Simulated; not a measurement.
# Mg2Ge2O6, r2SCAN: a self-consistent calculation at fixed positions

Program: an electronic-structure code (development build), plane waves with its own PAW datasets. The cell is a known structure type with other elements put in, at an estimated volume. It was generated, and needn't be a real material.

## Input

Lengths are in Å, energies in eV and positions fractional. Keys for the starting density, mixing and convergence are left out.

```yaml
crystal:
  lattice:
    - [0.0, -2.969071, 4.331681]
    - [2.45128, -1.675289, -4.331681]
    - [3.174114, 1.675289, 4.331681]
  atoms:
    - { symbol: Mg, position: [0.6383, 0.3617, 0.0851] }
    - { symbol: Mg, position: [0.3617, 0.6383, 0.9149] }
    - { symbol: Ge, position: [0.8488, 0.1512, 0.4536] }
    - { symbol: Ge, position: [0.1512, 0.8488, 0.5464] }
    - { symbol: O, position: [0.04, 0.557, 0.744] }
    - { symbol: O, position: [0.443, 0.227, 0.744] }
    - { symbol: O, position: [0.773, 0.96, 0.744] }
    - { symbol: O, position: [0.96, 0.443, 0.256] }
    - { symbol: O, position: [0.557, 0.773, 0.256] }
    - { symbol: O, position: [0.227, 0.04, 0.256] }
kpoints:
  mp_grid: { grid: [4, 4, 4], shift: [0.0, 0.0, 0.0] }
magnetization:
  spin_polarized: false
scf:
  occupations: { method: fermi_dirac }
  lower_state_search: "off"
hamiltonian:
  pseudopotentials: { kind: paw }
  xc: r2scan
basis:
  ecutwfc: 500
```

## Result

- Free energy: -15876.0471 eV per cell, -1587.6047 eV per atom (its zero depends on the PAW datasets)
- Energy extrapolated to zero smearing: -15876.0471 eV per cell
- Valence electrons: 84
- k-points at the start of the run: 14
- Spin: not polarised

Electrons near each atom are the smooth valence density's integral over a sphere (radii in Å: Mg 1.40, Ge 1.40, O 0.95). The spheres may overlap, only waves up to 11 Å⁻¹ are summed, and the values aren't ionic charges.

| Atom | Electrons |
|---|---|
| Mg 1 | 9.33 |
| Mg 2 | 9.33 |
| Ge 3 | 13.29 |
| Ge 4 | 13.29 |
| O 5 | 5.71 |
| O 6 | 5.71 |
| O 7 | 5.71 |
| O 8 | 5.71 |
| O 9 | 5.71 |
| O 10 | 5.71 |

Long-wave Fourier components of the smooth valence density, as its integral over the cell times exp(-iG·r), in electrons:

| h k l | d, Å | Re | Im |
|---|---|---|---|
| 0 0 1 | 4.738 | -8.89 | 0.00 |
| 0 1 0 | 4.332 | 4.37 | 0.00 |
| 1 0 0 | 4.332 | 4.37 | 0.00 |
| 1 -1 1 | 4.332 | 4.37 | 0.00 |
| 0 1 -1 | 3.831 | -13.5 | 0.00 |
| 1 0 1 | 3.831 | -13.5 | 0.00 |
| 1 -1 0 | 3.831 | -13.5 | 0.00 |
| 1 0 -1 | 2.800 | -24.0 | 0.00 |
| 1 -1 2 | 2.800 | -24.0 | 0.00 |
| 0 1 1 | 2.800 | -24.0 | 0.00 |
| 1 1 0 | 2.626 | 19.3 | 0.00 |
| 1 -2 1 | 2.626 | 19.3 | 0.00 |
| 2 -1 1 | 2.626 | 19.3 | 0.00 |
| 0 1 -2 | 2.411 | 4.16 | 0.00 |

This state isn't known to be the ground state.
